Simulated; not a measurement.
# In4O8H4, r2SCAN: a self-consistent calculation at fixed positions

Program: an electronic-structure code (development build), plane waves with its own PAW datasets. The cell is a known structure type with other elements put in, then strained and with its atoms displaced. It was generated, and needn't be a real material.

## Input

Lengths are in Å, energies in eV and positions fractional. Keys for the starting density, mixing and convergence are left out.

```yaml
crystal:
  lattice:
    - [4.751515, 0.011098, -0.002186]
    - [0.023971, 10.387307, -0.152208]
    - [-0.001424, -0.045924, 3.058018]
  atoms:
    - { symbol: In, position: [0.032898, 0.850317, 0.234844] }
    - { symbol: In, position: [0.964824, 0.143151, 0.784985] }
    - { symbol: In, position: [0.564834, 0.645862, 0.750777] }
    - { symbol: In, position: [0.463914, 0.356265, 0.189657] }
    - { symbol: O, position: [0.721222, 0.197835, 0.204609] }
    - { symbol: O, position: [0.317452, 0.799837, 0.745019] }
    - { symbol: O, position: [0.208198, 0.289696, 0.737077] }
    - { symbol: O, position: [0.793985, 0.700701, 0.26505] }
    - { symbol: O, position: [0.207298, 0.042868, 0.221071] }
    - { symbol: O, position: [0.810272, 0.947591, 0.757028] }
    - { symbol: O, position: [0.714971, 0.45991, 0.786375] }
    - { symbol: O, position: [0.322945, 0.545948, 0.218438] }
    - { symbol: H, position: [0.360288, 0.120565, 0.247879] }
    - { symbol: H, position: [0.636429, 0.881852, 0.725849] }
    - { symbol: H, position: [0.851775, 0.376859, 0.743443] }
    - { symbol: H, position: [0.143389, 0.616484, 0.245108] }
kpoints:
  mp_grid: { grid: [4, 2, 6], shift: [0.5, 0.5, 0.0] }
magnetization:
  spin_polarized: false
scf:
  occupations: { method: fermi_dirac, width: 0.0733 }
  lower_state_search: "off"
hamiltonian:
  pseudopotentials: { kind: paw }
  xc: r2scan
basis:
  ecutwfc: 500
```

## Result

- Free energy: -27057.8782 eV per cell, -1691.1174 eV per atom (its zero depends on the PAW datasets)
- Energy extrapolated to zero smearing: -27057.8782 eV per cell
- Valence electrons: 104
- k-points at the start of the run: 24
- Spin: not polarised

Electrons near each atom are the smooth valence density's integral over a sphere (radii in Å: In 1.40, O 0.95, H 0.66). The spheres may overlap, only waves up to 11 Å⁻¹ are summed, and the values aren't ionic charges.

| Atom | Electrons |
|---|---|
| In 1 | 12.06 |
| In 2 | 12.42 |
| In 3 | 12.27 |
| In 4 | 12.02 |
| O 5 | 5.89 |
| O 6 | 5.81 |
| O 7 | 5.86 |
| O 8 | 5.93 |
| O 9 | 5.87 |
| O 10 | 5.90 |
| O 11 | 5.89 |
| O 12 | 5.86 |
| H 13 | 0.79 |
| H 14 | 0.82 |
| H 15 | 0.81 |
| H 16 | 0.74 |

Long-wave Fourier components of the smooth valence density, as the integral over the cell of the density times exp(-iG·r), in electrons:

| h k l | d, Å | Re | Im |
|---|---|---|---|
| 0 1 0 | 10.384 | 0.20 | 0.84 |
| 0 2 0 | 5.192 | -10.1 | -0.67 |
| 1 0 0 | 4.752 | 0.08 | 2.42 |
| 1 1 0 | 4.328 | 23.9 | -2.34 |
| 1 -1 0 | 4.313 | 27.9 | -0.96 |
| 1 2 0 | 3.513 | 6.96 | -0.56 |
| 1 -2 0 | 3.497 | -8.02 | 0.20 |
| 0 3 0 | 3.461 | -1.63 | 0.19 |
| 0 0 1 | 3.057 | 8.49 | 0.62 |
| 0 1 -1 | 2.956 | -0.93 | -4.56 |
| 0 1 1 | 2.909 | -0.30 | -4.21 |
| 1 3 0 | 2.804 | -17.4 | 0.14 |
| 1 -3 0 | 2.792 | -16.8 | 0.04 |
| 0 2 -1 | 2.669 | -4.67 | 0.77 |

This state isn't known to be the ground state.
